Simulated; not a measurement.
# Br8Ta2, r2SCAN: a self-consistent calculation at fixed positions

Program: an electronic-structure code (development build), plane waves with its own PAW datasets. The cell is a known structure type with other elements put in, at an estimated volume, with no exact symmetry. It was generated, and needn't be a real material.

## Input

Lengths are in Å, energies in eV and positions fractional. Keys for the starting density, mixing and convergence are left out.

```yaml
crystal:
  lattice:
    - [-0.16883647, 7.14570694, 0.04894261]
    - [6.26933386, -3.72110557, -0.06605758]
    - [-0.61259888, 3.54248968, -6.59432145]
  atoms:
    - { symbol: Br, position: [0.176769, 0.192809, 0.839451] }
    - { symbol: Br, position: [0.844501, 0.796167, 0.156215] }
    - { symbol: Br, position: [0.299301, 0.784271, 0.189123] }
    - { symbol: Br, position: [0.704249, 0.219078, 0.814543] }
    - { symbol: Br, position: [0.272151, 0.713256, 0.685132] }
    - { symbol: Br, position: [0.250466, 0.266466, 0.29932] }
    - { symbol: Br, position: [0.742184, 0.274023, 0.299454] }
    - { symbol: Br, position: [0.767388, 0.762615, 0.690611] }
    - { symbol: Ta, position: [0.238344, 0.973895, 0.020222] }
    - { symbol: Ta, position: [0.702672, 0.974706, 0.015035] }
kpoints:
  mp_grid: { grid: [3, 3, 3], shift: [0.5, 0.0, 0.5] }
magnetization:
  spin_polarized: false
scf:
  occupations: { method: fermi_dirac }
  lower_state_search: "off"
hamiltonian:
  pseudopotentials: { kind: paw }
  xc: r2scan
basis:
  ecutwfc: 500
```

## Result

- Free energy: -42239.6124 eV per cell, -4223.9612 eV per atom (its zero depends on the PAW datasets)
- Energy extrapolated to zero smearing: -42239.6016 eV per cell
- Valence electrons: 82
- k-points at the start of the run: 14
- Spin: not polarised

Electrons near each atom are the smooth valence density's integral over a sphere (radii in Å: Br 1.40, Ta 1.40). The spheres may overlap, only waves up to 11 Å⁻¹ are summed, and the values aren't ionic charges.

| Atom | Electrons |
|---|---|
| Br 1 | 6.17 |
| Br 2 | 6.43 |
| Br 3 | 6.42 |
| Br 4 | 6.13 |
| Br 5 | 6.08 |
| Br 6 | 6.13 |
| Br 7 | 6.11 |
| Br 8 | 6.15 |
| Ta 9 | 11.34 |
| Ta 10 | 11.23 |

Long-wave Fourier components of the smooth valence density, as its integral over the cell times exp(-iG·r), in electrons:

| h k l | d, Å | Re | Im |
|---|---|---|---|
| 0 0 1 | 6.622 | 24.4 | -2.51 |
| 0 1 0 | 6.163 | 24.6 | 3.24 |
| 1 -1 1 | 5.756 | -4.15 | -0.35 |
| 1 -1 0 | 5.641 | -2.19 | 0.15 |
| 1 0 0 | 5.605 | -0.46 | -0.82 |
| 1 0 1 | 5.409 | -2.40 | -0.24 |
| 0 1 -1 | 4.686 | 22.9 | 3.58 |
| 0 1 1 | 4.355 | 18.9 | 0.89 |
| 1 -1 2 | 3.663 | -0.19 | 0.17 |
| 1 0 -1 | 3.649 | 1.19 | -0.13 |
| 1 -1 -1 | 3.574 | 1.75 | -1.46 |
| 2 -1 1 | 3.570 | -14.8 | -2.31 |
| 1 -2 1 | 3.562 | -1.51 | 2.91 |
| 1 0 2 | 3.489 | -1.47 | -0.17 |

This state isn't known to be the ground state.
